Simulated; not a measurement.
# P2Ge2Sc2, BLYP: a self-consistent calculation at fixed positions

Program: an electronic-structure code (development build), plane waves with its own PAW datasets. The cell is a known structure type with other elements put in, then strained and with its atoms displaced. It was generated, and needn't be a real material.

## Input

Lengths are in Å, energies in eV and positions fractional. Keys for the starting density, mixing and convergence are left out.

```yaml
crystal:
  lattice:
    - [3.994583, -0.006164, 0.01136]
    - [-0.006164, 4.000198, -0.006549]
    - [0.021407, -0.012341, 7.585264]
  atoms:
    - { symbol: P, position: [0.245241, 0.230172, 0.666497] }
    - { symbol: P, position: [0.747545, 0.718217, 0.346223] }
    - { symbol: Ge, position: [0.220094, 0.223982, 0.242638] }
    - { symbol: Ge, position: [0.743804, 0.767382, 0.745329] }
    - { symbol: Sc, position: [0.753186, 0.216344, 0.014396] }
    - { symbol: Sc, position: [0.232192, 0.785116, 0.992023] }
kpoints:
  mp_grid: { grid: [5, 5, 3], shift: [0.0, 0.0, 0.0] }
magnetization:
  spin_polarized: false
scf:
  occupations: { method: gaussian, width: 0.0376 }
  lower_state_search: "off"
hamiltonian:
  pseudopotentials: { kind: paw }
  xc: blyp
basis:
  ecutwfc: 420
```

## Result

- Free energy: -14411.8937 eV per cell, -2401.9823 eV per atom (its zero depends on the PAW datasets)
- Energy extrapolated to zero smearing: -14411.8926 eV per cell
- Valence electrons: 60
- k-points at the start of the run: 38
- Spin: not polarised

Electrons near each atom are the smooth valence density's integral over a sphere (radii in Å: P 1.39, Ge 1.40, Sc 1.40). The spheres may overlap, only waves up to 11 Å⁻¹ are summed, and the values aren't ionic charges.

| Atom | Electrons |
|---|---|
| P 1 | 4.11 |
| P 2 | 4.04 |
| Ge 3 | 12.94 |
| Ge 4 | 12.86 |
| Sc 5 | 9.91 |
| Sc 6 | 9.90 |

Long-wave Fourier components of the smooth valence density, as its integral over the cell times exp(-iG·r), in electrons:

| h k l | d, Å | Re | Im |
|---|---|---|---|
| 0 0 1 | 7.585 | 15.4 | -0.22 |
| 0 1 0 | 4.000 | 6.21 | 0.00 |
| 1 0 0 | 3.994 | 2.73 | 0.21 |
| 0 0 2 | 3.793 | -8.83 | -2.10 |
| 0 1 -1 | 3.543 | 21.3 | -0.95 |
| 1 0 1 | 3.543 | -14.8 | -3.18 |
| 0 1 1 | 3.534 | -14.6 | -0.91 |
| 1 0 -1 | 3.526 | 16.9 | 1.34 |
| 1 -1 0 | 2.831 | 10.1 | 0.60 |
| 1 1 0 | 2.822 | -9.21 | -2.65 |
| 1 0 2 | 2.758 | -1.84 | -0.19 |
| 0 1 -2 | 2.757 | 4.59 | 0.88 |
| 0 1 2 | 2.748 | -4.46 | -0.53 |
| 1 0 -2 | 2.743 | 0.67 | 0.17 |

This state isn't known to be the ground state.
